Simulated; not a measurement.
# Nb2Cu4Se8K2, r2SCAN: a self-consistent calculation at fixed positions

Program: an electronic-structure code (development build), plane waves with its own PAW datasets. The cell is strained, with displaced atoms. It was generated, and needn't be a real material.

## Input

Lengths are in Å, energies in eV and positions fractional. Keys for the starting density, mixing and convergence are left out.

```yaml
crystal:
  lattice:
    - [-7.349286, -0.030264, 0.088372]
    - [-0.065461, -0.079264, 5.58975]
    - [0.004463, 9.507558, 2.663367]
  atoms:
    - { symbol: Nb, position: [0.752511, 0.407102, 0.209716] }
    - { symbol: Nb, position: [0.253932, 0.599024, 0.775661] }
    - { symbol: Cu, position: [0.001659, 0.470692, 0.995473] }
    - { symbol: Cu, position: [0.492687, 0.470837, 0.009697] }
    - { symbol: Se, position: [0.75322, 0.75861, 0.009287] }
    - { symbol: Se, position: [0.24657, 0.74636, 0.991131] }
    - { symbol: K, position: [0.743189, 0.93378, 0.625274] }
    - { symbol: K, position: [0.252117, 0.565954, 0.363731] }
    - { symbol: Se, position: [0.737784, 0.521072, 0.439818] }
    - { symbol: Se, position: [0.239075, 0.981461, 0.57221] }
    - { symbol: Cu, position: [0.744961, 0.886901, 0.22025] }
    - { symbol: Cu, position: [0.231193, 0.089112, 0.789897] }
    - { symbol: Se, position: [0.011755, 0.149612, 0.220486] }
    - { symbol: Se, position: [0.984718, 0.372187, 0.781431] }
    - { symbol: Se, position: [0.484704, 0.132961, 0.213854] }
    - { symbol: Se, position: [0.513811, 0.370514, 0.787215] }
kpoints:
  mp_grid: { grid: [3, 4, 2], shift: [0.0, 0.5, 0.0] }
magnetization:
  spin_polarized: false
scf:
  occupations: { method: fermi_dirac }
  lower_state_search: "off"
hamiltonian:
  pseudopotentials: { kind: paw }
  xc: r2scan
basis:
  ecutwfc: 500
```

## Result

- Free energy: -82574.9993 eV per cell, -5160.9375 eV per atom (its zero depends on the PAW datasets)
- Energy extrapolated to zero smearing: -82574.9989 eV per cell
- Valence electrons: 248
- k-points at the start of the run: 12
- Spin: not polarised

Electrons near each atom are the smooth valence density's integral over a sphere (radii in Å: Nb 1.40, Cu 1.40, Se 1.40, K 1.40). The spheres may overlap, only waves up to 11 Å⁻¹ are summed, and the values aren't ionic charges.

| Atom | Electrons |
|---|---|
| Nb 1 | 11.54 |
| Nb 2 | 11.64 |
| Cu 3 | 18.83 |
| Cu 4 | 18.83 |
| Se 5 | 15.25 |
| Se 6 | 15.28 |
| K 7 | 7.82 |
| K 8 | 7.80 |
| Se 9 | 15.07 |
| Se 10 | 15.09 |
| Cu 11 | 18.76 |
| Cu 12 | 18.74 |
| Se 13 | 15.24 |
| Se 14 | 15.28 |
| Se 15 | 15.18 |
| Se 16 | 15.31 |

Long-wave Fourier components of the smooth valence density, as its integral over the cell times exp(-iG·r), in electrons:

| h k l | d, Å | Re | Im |
|---|---|---|---|
| 0 0 1 | 9.544 | 53.8 | -0.06 |
| 1 0 0 | 7.348 | 1.54 | -0.74 |
| 1 0 -1 | 5.843 | -51.9 | -6.22 |
| 1 0 1 | 5.801 | 52.6 | 2.50 |
| 0 1 0 | 5.403 | -24.4 | -8.71 |
| 0 1 1 | 5.322 | -24.2 | -8.41 |
| 0 0 2 | 4.772 | -19.7 | -1.82 |
| 1 1 0 | 4.405 | -7.52 | -19.1 |
| 1 1 1 | 4.353 | 9.12 | 22.5 |
| 1 -1 0 | 4.302 | 11.3 | -14.9 |
| 1 -1 -1 | 4.269 | -12.3 | 17.8 |
| 0 1 -1 | 4.257 | -37.2 | 17.5 |
| 0 1 2 | 4.141 | -37.3 | 13.6 |
| 1 0 -2 | 4.016 | -16.6 | -1.87 |

This state isn't known to be the ground state.
